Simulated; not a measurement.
# IrCs2F6, r2SCAN: a self-consistent calculation at fixed positions

Program: an electronic-structure code (development build), plane waves with its own PAW datasets. The cell is disordered. It was generated, and needn't be a real material.

## Input

Lengths are in Å, energies in eV and positions fractional. Keys for the starting density, mixing and convergence are left out.

```yaml
crystal:
  lattice:
    - [5.527171, 0.193814, -0.464246]
    - [-0.750996, 6.525509, -0.207146]
    - [-1.069839, 0.14705, 5.096188]
  atoms:
    - { symbol: Ir, position: [0.49064, 0.085476, 0.767959] }
    - { symbol: Cs, position: [0.35749, 0.601568, 0.976585] }
    - { symbol: Cs, position: [0.930956, 0.255, 0.35828] }
    - { symbol: F, position: [0.401074, 0.071279, 0.17371] }
    - { symbol: F, position: [0.914569, 0.062743, 0.859087] }
    - { symbol: F, position: [0.764028, 0.822893, 0.818553] }
    - { symbol: F, position: [0.835163, 0.669694, 0.5888] }
    - { symbol: F, position: [0.364677, 0.795244, 0.474564] }
    - { symbol: F, position: [0.691549, 0.858124, 0.383462] }
kpoints:
  mp_grid: { grid: [4, 3, 4], shift: [0.5, 0.5, 0.5] }
magnetization:
  spin_polarized: false
scf:
  occupations: { method: methfessel_paxton, width: 0.2195 }
  lower_state_search: "off"
hamiltonian:
  pseudopotentials: { kind: paw }
  xc: r2scan
basis:
  ecutwfc: 500
```

## Result

- Free energy: -28165.4359 eV per cell, -3129.4929 eV per atom (its zero depends on the PAW datasets)
- Energy extrapolated to zero smearing: -28165.4267 eV per cell
- Valence electrons: 77
- k-points at the start of the run: 24
- Spin: not polarised

Electrons near each atom are the smooth valence density's integral over a sphere (radii in Å: Ir 1.40, Cs 1.40, F 0.96). The spheres may overlap, only waves up to 11 Å⁻¹ are summed, and the values aren't ionic charges.

| Atom | Electrons |
|---|---|
| Ir 1 | 15.28 |
| Cs 2 | 6.69 |
| Cs 3 | 6.69 |
| F 4 | 6.59 |
| F 5 | 6.64 |
| F 6 | 6.60 |
| F 7 | 6.55 |
| F 8 | 6.62 |
| F 9 | 6.56 |

Long-wave Fourier components of the smooth valence density, as the integral over the cell of the density times exp(-iG·r), in electrons:

| h k l | d, Å | Re | Im |
|---|---|---|---|
| 0 1 0 | 6.553 | 25.2 | 7.73 |
| 1 0 0 | 5.305 | -14.7 | 9.60 |
| 0 0 1 | 4.993 | -3.26 | 13.0 |
| 1 0 -1 | 4.297 | 4.92 | -2.84 |
| 1 -1 0 | 4.280 | -5.57 | 6.79 |
| 1 1 0 | 3.982 | -18.1 | 2.33 |
| 0 1 -1 | 3.974 | 4.75 | -16.8 |
| 0 1 1 | 3.969 | 0.96 | -2.07 |
| 1 -1 -1 | 3.694 | -0.81 | -1.99 |
| 1 1 -1 | 3.501 | 18.4 | 13.8 |
| 0 2 0 | 3.276 | -2.49 | -12.7 |
| 1 0 1 | 3.208 | -9.14 | -6.12 |
| 1 -1 1 | 2.934 | 7.16 | 2.83 |
| 1 -2 0 | 2.884 | 0.82 | -9.91 |

This state isn't known to be the ground state.
